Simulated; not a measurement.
# Rb4Sn2As3Sb, HSE06: a self-consistent calculation at fixed positions

Program: an electronic-structure code (development build), plane waves with its own PAW datasets. The cell is a crystal's, with a point defect. It was generated, and needn't be a real material.

## Input

Lengths are in Å, energies in eV and positions fractional. Keys for the starting density, mixing and convergence are left out.

```yaml
crystal:
  lattice:
    - [0.114947, -0.117933, 7.027517]
    - [7.3287, -3.628408, 3.692766]
    - [7.408539, 3.993573, -3.461382]
  atoms:
    - { symbol: Rb, position: [0.33255, 0.021077, 0.691861] }
    - { symbol: Rb, position: [0.6583, 0.987946, 0.304479] }
    - { symbol: Rb, position: [0.163742, 0.693645, 0.015431] }
    - { symbol: Rb, position: [0.835848, 0.306498, 0.987477] }
    - { symbol: Sn, position: [0.249871, 0.504453, 0.497147] }
    - { symbol: Sn, position: [0.763321, 0.495646, 0.508964] }
    - { symbol: As, position: [0.314476, 0.785084, 0.425157] }
    - { symbol: As, position: [0.678296, 0.215484, 0.577063] }
    - { symbol: Sb, position: [0.185742, 0.415289, 0.792827] }
    - { symbol: As, position: [0.812517, 0.580059, 0.217175] }
kpoints:
  mp_grid: { grid: [2, 2, 2], shift: [0, 0, 0] }
magnetization:
  spin_polarized: false
scf:
  occupations: { method: gaussian, width: 0.1849 }
hamiltonian:
  pseudopotentials: { kind: paw }
  xc: hse06
basis:
  ecutwfc: 420
```

## Result

The hybrid ran on the mesh above. Its free energy and density were then corrected to a 4×3×3 mesh, by adding the change that a PBE run showed between the two meshes.

- Free energy: -46200.6862 eV per cell, -4620.0686 eV per atom (its zero depends on the PAW datasets)
- Valence electrons: 124
- k-points at the start of the run: 8
- Spin: not polarised

Electrons near each atom are the smooth valence density's integral over a sphere (radii in Å: Rb 1.40, Sn 1.40, As 1.40, Sb 1.40). The spheres may overlap, only waves up to 11 Å⁻¹ are summed, and the values aren't ionic charges.

| Atom | Electrons |
|---|---|
| Rb 1 | 7.46 |
| Rb 2 | 7.46 |
| Rb 3 | 7.45 |
| Rb 4 | 7.45 |
| Sn 5 | 12.26 |
| Sn 6 | 12.26 |
| As 7 | 14.01 |
| As 8 | 14.01 |
| Sb 9 | 13.23 |
| As 10 | 13.96 |

Long-wave Fourier components of the smooth valence density, as its integral over the cell times exp(-iG·r), in electrons:

| h k l | d, Å | Re | Im |
|---|---|---|---|
| 0 1 1 | 7.358 | 32.2 | -0.19 |
| 0 0 1 | 6.821 | -33.2 | -0.19 |
| 0 1 0 | 6.543 | -32.4 | -0.52 |
| 1 1 0 | 6.421 | 0.46 | -0.24 |
| 1 0 -1 | 6.257 | -0.70 | 0.07 |
| 1 1 -1 | 5.215 | -1.23 | -0.22 |
| 1 0 0 | 5.037 | -0.08 | 0.22 |
| 1 0 -2 | 4.277 | -23.9 | -2.48 |
| 1 1 1 | 4.275 | -22.2 | 0.43 |
| 1 2 0 | 4.233 | 22.6 | 1.52 |
| 0 1 2 | 4.205 | -24.6 | -0.05 |
| 1 2 1 | 4.086 | -1.05 | -0.98 |
| 1 -1 -1 | 4.047 | 23.2 | 0.50 |
| 0 2 1 | 4.011 | -22.8 | -0.29 |

This state isn't known to be the ground state.
